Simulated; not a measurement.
# YSnNi, a composed functional: a self-consistent calculation at fixed positions

Program: an electronic-structure code (development build), plane waves with its own PAW datasets. The cell is a known structure type with other elements put in, at an estimated volume. It was generated, and needn't be a real material.

## Input

Lengths are in Å, energies in eV and positions fractional. Keys for the starting density, mixing and convergence are left out.

```yaml
crystal:
  lattice:
    - [0.0, 3.147139, 3.147139]
    - [3.147139, 0.0, 3.147139]
    - [3.147139, 3.147139, 0.0]
  atoms:
    - { symbol: "Y", position: [0.5, 0.5, 0.5] }
    - { symbol: Sn, position: [0.0, 0.0, 0.0] }
    - { symbol: Ni, position: [0.25, 0.25, 0.25] }
kpoints:
  mp_grid: { grid: [3, 3, 3], shift: [0, 0, 0] }
magnetization:
  spin_polarized: false
scf:
  occupations: { method: fermi_dirac }
hamiltonian:
  pseudopotentials: { kind: paw }
  xc: { preset: r2scan0, exx: 0.192 }
basis:
  ecutwfc: 500
```

## Result

The hybrid ran on the mesh above. Its free energy and density were then corrected to a 5×5×5 mesh, by adding the change that an r2SCAN run showed between the two meshes.

- Free energy: -15742.7823 eV per cell, -5247.5941 eV per atom (its zero depends on the PAW datasets)
- Valence electrons: 43
- k-points at the start of the run: 4
- Spin: not polarised

Electrons near each atom are the smooth valence density's integral over a sphere (radii in Å: Y 1.40, Sn 1.40, Ni 1.38). The spheres may overlap, only waves up to 11 Å⁻¹ are summed, and the values aren't ionic charges.

| Atom | Electrons |
|---|---|
| Y 1 | 8.94 |
| Sn 2 | 12.45 |
| Ni 3 | 17.89 |

Long-wave Fourier components of the smooth valence density, as the integral over the cell of the density times exp(-iG·r), in electrons:

| h k l | d, Å | Re | Im |
|---|---|---|---|
| 0 0 1 | 3.634 | 3.15 | -14.9 |
| 0 1 0 | 3.634 | 3.15 | -14.9 |
| 1 0 0 | 3.634 | 3.15 | -14.9 |
| 1 1 1 | 3.634 | 3.15 | 14.9 |
| 0 1 1 | 3.147 | -0.03 | 0.00 |
| 1 0 1 | 3.147 | -0.03 | 0.00 |
| 1 1 0 | 3.147 | -0.03 | 0.00 |
| 0 1 -1 | 2.225 | 20.8 | 0.00 |
| 1 0 -1 | 2.225 | 20.8 | 0.00 |
| 1 1 2 | 2.225 | 20.8 | 0.00 |
| 1 2 1 | 2.225 | 20.8 | 0.00 |
| 1 -1 0 | 2.225 | 20.8 | 0.00 |
| 2 1 1 | 2.225 | 20.8 | 0.00 |
| 0 1 2 | 1.898 | 2.26 | 9.99 |

This state isn't known to be the ground state. Spin polarisation was switched off, and a magnetic state may lie much lower.
